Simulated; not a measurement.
# Sc2P2Au2, PBE with spin-orbit coupling: a self-consistent calculation at fixed positions

Program: an electronic-structure code (development build), plane waves with its own PAW datasets. The cell is a known structure type with other elements put in, at an estimated volume. It was generated, and needn't be a real material.

## Input

Lengths are in Å, energies in eV and positions fractional. Keys for the starting density, mixing and convergence are left out.

```yaml
crystal:
  lattice:
    - [2.175424, 3.767945, 0.0]
    - [-2.175424, 3.767945, 0.0]
    - [0.0, 0.0, 6.913569]
  atoms:
    - { symbol: Sc, position: [0.0, 0.0, 0.0012] }
    - { symbol: Sc, position: [0.0, 0.0, 0.5012] }
    - { symbol: P, position: [0.3333, 0.3334, 0.298] }
    - { symbol: P, position: [0.6666, 0.6667, 0.798] }
    - { symbol: Au, position: [0.3333, 0.3334, 0.7] }
    - { symbol: Au, position: [0.6666, 0.6667, 0.2] }
kpoints:
  mp_grid: { grid: [5, 5, 3], shift: [0.0, 0.0, 0.5] }
magnetization:
  noncollinear: true
  spin_orbit: true
scf:
  occupations: { method: fermi_dirac }
hamiltonian:
  pseudopotentials: { kind: paw_fr }
  xc: pbe
basis:
  ecutwfc: 420
```

## Result

- Free energy: -32160.5006 eV per cell, -5360.0834 eV per atom (its zero depends on the PAW datasets)
- Energy extrapolated to zero smearing: -32160.4009 eV per cell
- Valence electrons: 70
- k-points at the start of the run: 24
- Spin: spinor wavefunctions, with every site's spin moment under 0.01 μB

Electrons near each atom are the smooth valence density's integral over a sphere (radii in Å: Sc 1.40, P 1.39, Au 1.40). The spheres may overlap, only waves up to 11 Å⁻¹ are summed, and the values aren't ionic charges.

| Atom | Electrons |
|---|---|
| Sc 1 | 9.48 |
| Sc 2 | 9.48 |
| P 3 | 4.51 |
| P 4 | 4.51 |
| Au 5 | 17.98 |
| Au 6 | 17.98 |

Long-wave Fourier components of the smooth valence density, as its integral over the cell times exp(-iG·r), in electrons:

| h k l | d, Å | Re | Im |
|---|---|---|---|
| 1 1 0 | 3.768 | -1.52 | 0.00 |
| 0 1 0 | 3.768 | -1.53 | 0.01 |
| 1 0 0 | 3.768 | -1.53 | -0.01 |
| 0 0 2 | 3.457 | -10.8 | -13.0 |
| 1 1 1 | 3.308 | -17.3 | -7.89 |
| 1 1 -1 | 3.308 | 17.3 | -7.89 |
| 0 1 1 | 3.308 | 17.3 | 7.89 |
| 0 1 -1 | 3.308 | -17.3 | 7.89 |
| 1 0 1 | 3.308 | 17.3 | 7.89 |
| 1 0 -1 | 3.308 | -17.3 | 7.89 |
| 1 1 2 | 2.547 | 19.6 | 5.00 |
| 1 1 -2 | 2.547 | 19.6 | -5.00 |
| 0 1 2 | 2.547 | 19.7 | 5.00 |
| 0 1 -2 | 2.547 | 19.7 | -5.00 |

This state isn't known to be the ground state.
